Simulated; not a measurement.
# Pb2O2ClF4, a composed functional: a self-consistent calculation at fixed positions

Program: an electronic-structure code (development build), plane waves with its own PAW datasets. The cell is a stack of two films. It was generated, and needn't be a real material.

## Input

Lengths are in Å, energies in eV and positions fractional. Keys for the starting density, mixing and convergence are left out.

```yaml
crystal:
  lattice:
    - [3.524465, 0.026807, -0.032904]
    - [1.569501, -6.661601, -0.159861]
    - [-0.066962, 0.150175, 7.043735]
  atoms:
    - { symbol: Pb, position: [0.0019, 0.211547, 0.427198] }
    - { symbol: Pb, position: [0.722908, 0.755536, 0.264432] }
    - { symbol: O, position: [0.598115, 0.020761, 0.482715] }
    - { symbol: O, position: [0.141156, 0.940028, 0.202234] }
    - { symbol: Cl, position: [0.414527, 0.401366, 0.072431] }
    - { symbol: F, position: [0.461856, 0.342258, 0.890933] }
    - { symbol: F, position: [0.639307, 0.009126, 0.686607] }
    - { symbol: F, position: [0.286831, 0.544805, 0.914251] }
    - { symbol: F, position: [0.656441, 0.822338, 0.754668] }
kpoints:
  mp_grid: { grid: [5, 3, 3], shift: [0.5, 0.0, 0.5] }
magnetization:
  spin_polarized: false
scf:
  occupations: { method: fermi_dirac }
  lower_state_search: "off"
hamiltonian:
  pseudopotentials: { kind: paw }
  xc: { exchange: { slater: 0.73, pbe: 0.27 }, correlation: lda }
basis:
  ecutwfc: 420
```

## Result

- Free energy: -28773.5178 eV per cell, -3197.0575 eV per atom (its zero depends on the PAW datasets)
- Energy extrapolated to zero smearing: -28773.4362 eV per cell
- Valence electrons: 75
- k-points at the start of the run: 23
- Spin: not polarised

Electrons near each atom are the smooth valence density's integral over a sphere (radii in Å: Pb 1.40, O 0.95, Cl 1.28, F 0.96). The spheres may overlap, only waves up to 11 Å⁻¹ are summed, and the values aren't ionic charges.

| Atom | Electrons |
|---|---|
| Pb 1 | 12.03 |
| Pb 2 | 12.04 |
| O 3 | 5.76 |
| O 4 | 5.58 |
| Cl 5 | 9.31 |
| F 6 | 7.49 |
| F 7 | 6.94 |
| F 8 | 7.23 |
| F 9 | 6.77 |

Long-wave Fourier components of the smooth valence density, as its integral over the cell times exp(-iG·r), in electrons:

| h k l | d, Å | Re | Im |
|---|---|---|---|
| 0 0 1 | 7.038 | -1.86 | -5.91 |
| 0 1 0 | 6.669 | 8.89 | 0.28 |
| 0 1 -1 | 4.949 | -23.5 | 6.42 |
| 0 1 1 | 4.740 | -16.4 | 2.79 |
| 0 0 2 | 3.519 | -6.10 | 10.4 |
| 1 0 0 | 3.437 | -10.5 | 7.28 |
| 1 1 0 | 3.374 | -8.23 | 8.96 |
| 0 2 0 | 3.334 | -1.93 | 8.09 |
| 0 1 -2 | 3.169 | -15.6 | -11.9 |
| 1 0 -1 | 3.099 | -7.82 | 0.33 |
| 1 1 -1 | 3.079 | 23.2 | 15.4 |
| 1 0 1 | 3.078 | -9.92 | -26.0 |
| 0 2 -1 | 3.065 | 6.70 | 0.91 |
| 0 1 2 | 3.058 | -2.65 | -28.6 |

This state isn't known to be the ground state.
